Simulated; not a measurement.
# F12Ti2Ag2, PBE +U: a self-consistent calculation at fixed positions

Program: an electronic-structure code (development build), plane waves with its own PAW datasets. The cell matches entry 1509334 of the Crystallography Open Database, at 1.013 times its volume per atom.

## Input

Lengths are in Å, energies in eV and positions fractional. Keys for the starting density, mixing and convergence are left out.

```yaml
crystal:
  lattice:
    - [5.05633182, -3.01019386, 4.83858961]
    - [-2.47104612, 4.55678726, 0.0]
    - [5.30899674, 3.01019386, -4.83858961]
  atoms:
    - { symbol: F, position: [0.1519, 0.4397, 0.4283], spin: 0.0 }
    - { symbol: F, position: [0.6519, 0.4397, 0.9283], spin: 0.0 }
    - { symbol: F, position: [0.3481, 0.5603, 0.0717], spin: 0.0 }
    - { symbol: F, position: [0.8481, 0.5603, 0.5717], spin: 0.0 }
    - { symbol: Ti, position: [0.0, 0.0, 0.5], spin: 1.0 }
    - { symbol: Ti, position: [0.5, 0.0, 0.0], spin: -1.0 }
    - { symbol: F, position: [0.4981, 0.8775, 0.7704], spin: 0.0 }
    - { symbol: F, position: [0.9981, 0.8775, 0.2704], spin: 0.0 }
    - { symbol: F, position: [0.0019, 0.1225, 0.7296], spin: 0.0 }
    - { symbol: F, position: [0.5019, 0.1225, 0.2296], spin: 0.0 }
    - { symbol: F, position: [0.29805, 0.1258, 0.56515], spin: 0.0 }
    - { symbol: F, position: [0.79805, 0.1258, 0.06515], spin: 0.0 }
    - { symbol: F, position: [0.20195, 0.8742, 0.93485], spin: 0.0 }
    - { symbol: F, position: [0.70195, 0.8742, 0.43485], spin: 0.0 }
    - { symbol: Ag, position: [0.0, 0.0, 0.0], spin: 0.0 }
    - { symbol: Ag, position: [0.5, 0.0, 0.5], spin: 0.0 }
kpoints:
  mp_grid: { grid: [3, 5, 3], shift: [0.0, 0.5, 0.5] }
magnetization:
  spin_polarized: true
scf:
  occupations: { method: gaussian, width: 0.0665 }
hamiltonian:
  pseudopotentials: { kind: paw }
  xc: pbe
  hubbard:
    projectors: all-electron-ortho-atomic
    sites: [{ species: Ti, l: d, u_eff: 4.47 }]
basis:
  ecutwfc: 420
```

## Result

- Free energy: -29880.6457 eV per cell, -1867.5404 eV per atom (its zero depends on the PAW datasets)
- Energy extrapolated to zero smearing: -29880.6404 eV per cell
- Valence electrons: 146
- k-points at the start of the run: 23
- Spin: collinear
- Total spin moment of the cell: about -2.0 μB

Electrons near each atom are the smooth valence density's integral over a sphere (radii in Å: F 0.96, Ti 1.40, Ag 1.40). The spheres may overlap, only waves up to 11 Å⁻¹ are summed, and the values aren't ionic charges. The spin moments are the program's own, from other spheres that don't overlap.

| Atom | Electrons | Spin moment, μB |
|---|---|---|
| F 1 | 6.73 | -0.02 |
| F 2 | 6.73 | -0.02 |
| F 3 | 6.73 | -0.02 |
| F 4 | 6.73 | -0.02 |
| Ti 5 | 12.10 | 0.00 |
| Ti 6 | 12.10 | 0.00 |
| F 7 | 6.71 | -0.07 |
| F 8 | 6.71 | -0.07 |
| F 9 | 6.71 | -0.07 |
| F 10 | 6.71 | -0.07 |
| F 11 | 6.71 | -0.09 |
| F 12 | 6.71 | -0.09 |
| F 13 | 6.71 | -0.09 |
| F 14 | 6.71 | -0.09 |
| Ag 15 | 17.81 | -0.58 |
| Ag 16 | 17.81 | -0.58 |

Long-wave Fourier components of the smooth valence density, as the integral over the cell of the density times exp(-iG·r), in electrons:

| h k l | d, Å | Re | Im |
|---|---|---|---|
| 1 0 -1 | 4.839 | 2.53 | 0.00 |
| 1 -1 -1 | 4.340 | 2.67 | 0.00 |
| 1 0 1 | 4.340 | 4.22 | 0.00 |
| 1 -1 1 | 4.271 | 7.37 | 0.00 |
| 0 1 0 | 3.869 | 57.0 | 0.00 |
| 0 0 2 | 3.869 | 53.3 | 0.00 |
| 2 -1 0 | 3.777 | 54.6 | 0.00 |
| 2 -1 -2 | 2.831 | 28.6 | 0.00 |
| 2 0 0 | 2.831 | 34.1 | 0.00 |
| 0 1 -2 | 2.829 | 29.0 | 0.00 |
| 0 1 2 | 2.651 | 11.2 | 0.00 |
| 2 -2 0 | 2.591 | 6.98 | 0.00 |
| 2 -1 2 | 2.590 | 4.39 | 0.00 |
| 1 1 -1 | 2.455 | 16.4 | 0.00 |

This state isn't known to be the ground state.
